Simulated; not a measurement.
# Ga2Ir2Si8, LDA with spin-orbit coupling: a self-consistent calculation at fixed positions

Program: an electronic-structure code (development build), plane waves with its own PAW datasets. The cell is a known structure type with other elements put in, at an estimated volume. It was generated, and needn't be a real material.

## Input

Lengths are in Å, energies in eV and positions fractional. Keys for the starting density, mixing and convergence are left out.

```yaml
crystal:
  lattice:
    - [3.882523, 0.0, 0.0]
    - [1.941262, -7.259252, 0.0]
    - [0.0, 0.0, -6.21762]
  atoms:
    - { symbol: Ga, position: [0.3748, 0.2504, 0.75] }
    - { symbol: Ga, position: [0.6252, 0.7496, 0.25] }
    - { symbol: Ir, position: [0.71906, 0.56188, 0.75] }
    - { symbol: Ir, position: [0.28094, 0.43812, 0.25] }
    - { symbol: Si, position: [0.18587, 0.62826, 0.9552] }
    - { symbol: Si, position: [0.81413, 0.37174, 0.4552] }
    - { symbol: Si, position: [0.81413, 0.37174, 0.0448] }
    - { symbol: Si, position: [0.18587, 0.62826, 0.5448] }
    - { symbol: Si, position: [0.56541, 0.86918, 0.75] }
    - { symbol: Si, position: [0.43459, 0.13082, 0.25] }
    - { symbol: Si, position: [0.0, 0.0, 0.0] }
    - { symbol: Si, position: [0.0, 0.0, 0.5] }
kpoints:
  mp_grid: { grid: [5, 3, 3], shift: [0.0, 0.5, 0.0] }
magnetization:
  noncollinear: true
  spin_orbit: true
scf:
  occupations: { method: fermi_dirac }
hamiltonian:
  pseudopotentials: { kind: paw_fr }
  xc: lda
basis:
  ecutwfc: 420
```

## Result

- Free energy: -35670.0451 eV per cell, -2972.5038 eV per atom (its zero depends on the PAW datasets)
- Energy extrapolated to zero smearing: -35669.9866 eV per cell
- Valence electrons: 92
- k-points at the start of the run: 16
- Spin: spinor wavefunctions, with every site's spin moment under 0.01 μB

Electrons near each atom are the smooth valence density's integral over a sphere (radii in Å: Ga 1.40, Ir 1.40, Si 1.40). The spheres may overlap, only waves up to 11 Å⁻¹ are summed, and the values aren't ionic charges.

| Atom | Electrons |
|---|---|
| Ga 1 | 11.98 |
| Ga 2 | 11.98 |
| Ir 3 | 16.92 |
| Ir 4 | 16.92 |
| Si 5 | 4.04 |
| Si 6 | 4.04 |
| Si 7 | 4.04 |
| Si 8 | 4.04 |
| Si 9 | 3.62 |
| Si 10 | 3.62 |
| Si 11 | 3.25 |
| Si 12 | 3.25 |

Long-wave Fourier components of the smooth valence density, as its integral over the cell times exp(-iG·r), in electrons:

| h k l | d, Å | Re | Im |
|---|---|---|---|
| 0 1 0 | 7.259 | -26.6 | 0.00 |
| 0 1 1 | 4.722 | 6.30 | 0.00 |
| 0 1 -1 | 4.722 | -6.30 | 0.00 |
| 1 0 0 | 3.751 | -15.9 | 0.00 |
| 1 1 0 | 3.751 | -15.9 | 0.00 |
| 0 2 0 | 3.630 | -0.41 | 0.00 |
| 1 0 1 | 3.212 | -7.32 | 0.00 |
| 1 0 -1 | 3.212 | 7.32 | 0.00 |
| 1 1 1 | 3.212 | 7.32 | 0.00 |
| 1 1 -1 | 3.212 | -7.32 | 0.00 |
| 0 2 1 | 3.135 | 13.5 | 0.00 |
| 0 2 -1 | 3.135 | -13.5 | 0.00 |
| 0 0 2 | 3.109 | -35.2 | 0.00 |
| 1 -1 0 | 3.028 | 21.3 | 0.00 |

This state isn't known to be the ground state.
